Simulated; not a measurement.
# InSmAg2, r2SCAN: a self-consistent calculation at fixed positions

Program: an electronic-structure code (development build), plane waves with its own PAW datasets. The cell is strained, with displaced atoms. It was generated, and needn't be a real material.

## Input

Lengths are in Å, energies in eV and positions fractional. Keys for the starting density, mixing and convergence are left out.

```yaml
crystal:
  lattice:
    - [0.008707, 3.633439, 3.501683]
    - [3.446744, 0.119758, 3.390633]
    - [3.469068, 3.544713, 0.097433]
  atoms:
    - { symbol: In, position: [0.969182, 0.934222, 0.050198] }
    - { symbol: Sm, position: [0.570678, 0.471502, 0.52727] }
    - { symbol: Ag, position: [0.230898, 0.328424, 0.201561] }
    - { symbol: Ag, position: [0.767039, 0.73163, 0.729489] }
kpoints:
  mp_grid: { grid: [5, 5, 5], shift: [0.5, 0.0, 0.0] }
magnetization:
  spin_polarized: false
scf:
  occupations: { method: fermi_dirac }
  lower_state_search: standard
hamiltonian:
  pseudopotentials: { kind: paw }
  xc: r2scan
basis:
  ecutwfc: 500
```

## Result

- Free energy: -29072.3868 eV per cell, -7268.0967 eV per atom (its zero depends on the PAW datasets)
- Energy extrapolated to zero smearing: -29072.2849 eV per cell
- Valence electrons: 67
- k-points at the start of the run: 63
- Spin: not polarised

Electrons near each atom are the smooth valence density's integral over a sphere (radii in Å: In 1.40, Sm 1.40, Ag 1.40). The spheres may overlap, only waves up to 11 Å⁻¹ are summed, and the values aren't ionic charges.

| Atom | Electrons |
|---|---|
| In 1 | 11.73 |
| Sm 2 | 13.91 |
| Ag 3 | 18.37 |
| Ag 4 | 18.25 |

Long-wave Fourier components of the smooth valence density, as its integral over the cell times exp(-iG·r), in electrons:

| h k l | d, Å | Re | Im |
|---|---|---|---|
| 1 1 1 | 4.079 | 2.16 | 7.52 |
| 1 0 0 | 4.066 | 2.72 | 6.63 |
| 0 0 1 | 3.929 | 0.70 | -0.46 |
| 0 1 0 | 3.896 | -10.8 | 3.46 |
| 1 0 1 | 3.524 | -10.1 | -12.9 |
| 0 1 1 | 3.453 | -8.78 | 0.14 |
| 1 1 0 | 3.393 | -10.3 | 7.13 |
| 2 1 1 | 2.521 | 31.9 | -1.63 |
| 1 1 2 | 2.478 | 32.7 | 1.22 |
| 1 -1 0 | 2.455 | 30.6 | -1.60 |
| 1 0 -1 | 2.426 | 32.3 | -3.27 |
| 1 2 1 | 2.415 | 30.1 | -0.80 |
| 0 1 -1 | 2.374 | 28.0 | -1.31 |
| 2 1 2 | 2.155 | 4.06 | 6.43 |

This state isn't known to be the ground state.
